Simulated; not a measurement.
# Y2N4, PBEsol: a self-consistent calculation at fixed positions

Program: an electronic-structure code (development build), plane waves with its own PAW datasets. The cell is a known structure type with other elements put in, at an estimated volume. It was generated, and needn't be a real material.

## Input

Lengths are in Å, energies in eV and positions fractional. Keys for the starting density, mixing and convergence are left out.

```yaml
crystal:
  lattice:
    - [0.0, 3.416238, 3.416238]
    - [3.416238, 0.0, 3.416238]
    - [3.416238, 3.416238, 0.0]
  atoms:
    - { symbol: "Y", position: [0.0, 0.0, 0.0] }
    - { symbol: "Y", position: [0.25, 0.25, 0.25] }
    - { symbol: "N", position: [0.625, 0.625, 0.625] }
    - { symbol: "N", position: [0.125, 0.625, 0.625] }
    - { symbol: "N", position: [0.625, 0.625, 0.125] }
    - { symbol: "N", position: [0.625, 0.125, 0.625] }
kpoints:
  mp_grid: { grid: [5, 5, 5], shift: [0.0, 0.0, 0.0] }
magnetization:
  spin_polarized: false
scf:
  occupations: { method: fermi_dirac }
  lower_state_search: "off"
hamiltonian:
  pseudopotentials: { kind: paw }
  xc: pbesol
basis:
  ecutwfc: 420
```

## Result

- Free energy: -9096.8932 eV per cell, -1516.1489 eV per atom (its zero depends on the PAW datasets)
- Energy extrapolated to zero smearing: -9096.8333 eV per cell
- Valence electrons: 42
- k-points at the start of the run: 10
- Spin: not polarised

Electrons near each atom are the smooth valence density's integral over a sphere (radii in Å: Y 1.40, N 1.02). The spheres may overlap, only waves up to 11 Å⁻¹ are summed, and the values aren't ionic charges.

| Atom | Electrons |
|---|---|
| Y 1 | 8.89 |
| Y 2 | 8.89 |
| N 3 | 4.34 |
| N 4 | 4.34 |
| N 5 | 4.34 |
| N 6 | 4.34 |

Long-wave Fourier components of the smooth valence density, as its integral over the cell times exp(-iG·r), in electrons:

| h k l | d, Å | Re | Im |
|---|---|---|---|
| 0 1 0 | 3.945 | 1.15 | -1.15 |
| 1 0 0 | 3.945 | 1.15 | -1.15 |
| 0 0 1 | 3.945 | 1.15 | -1.15 |
| 1 1 1 | 3.945 | 1.15 | 1.15 |
| 1 -1 0 | 2.416 | 7.66 | 0.00 |
| 0 1 -1 | 2.416 | 7.66 | 0.00 |
| 1 0 -1 | 2.416 | 7.66 | 0.00 |
| 1 2 1 | 2.416 | 7.66 | 0.00 |
| 2 1 1 | 2.416 | 7.66 | 0.00 |
| 1 1 2 | 2.416 | 7.66 | 0.00 |
| 0 2 1 | 2.060 | 5.98 | 5.98 |
| 1 -1 1 | 2.060 | 5.98 | -5.98 |
| 1 -1 -1 | 2.060 | 5.98 | 5.98 |
| 2 0 1 | 2.060 | 5.98 | 5.98 |

This state isn't known to be the ground state.
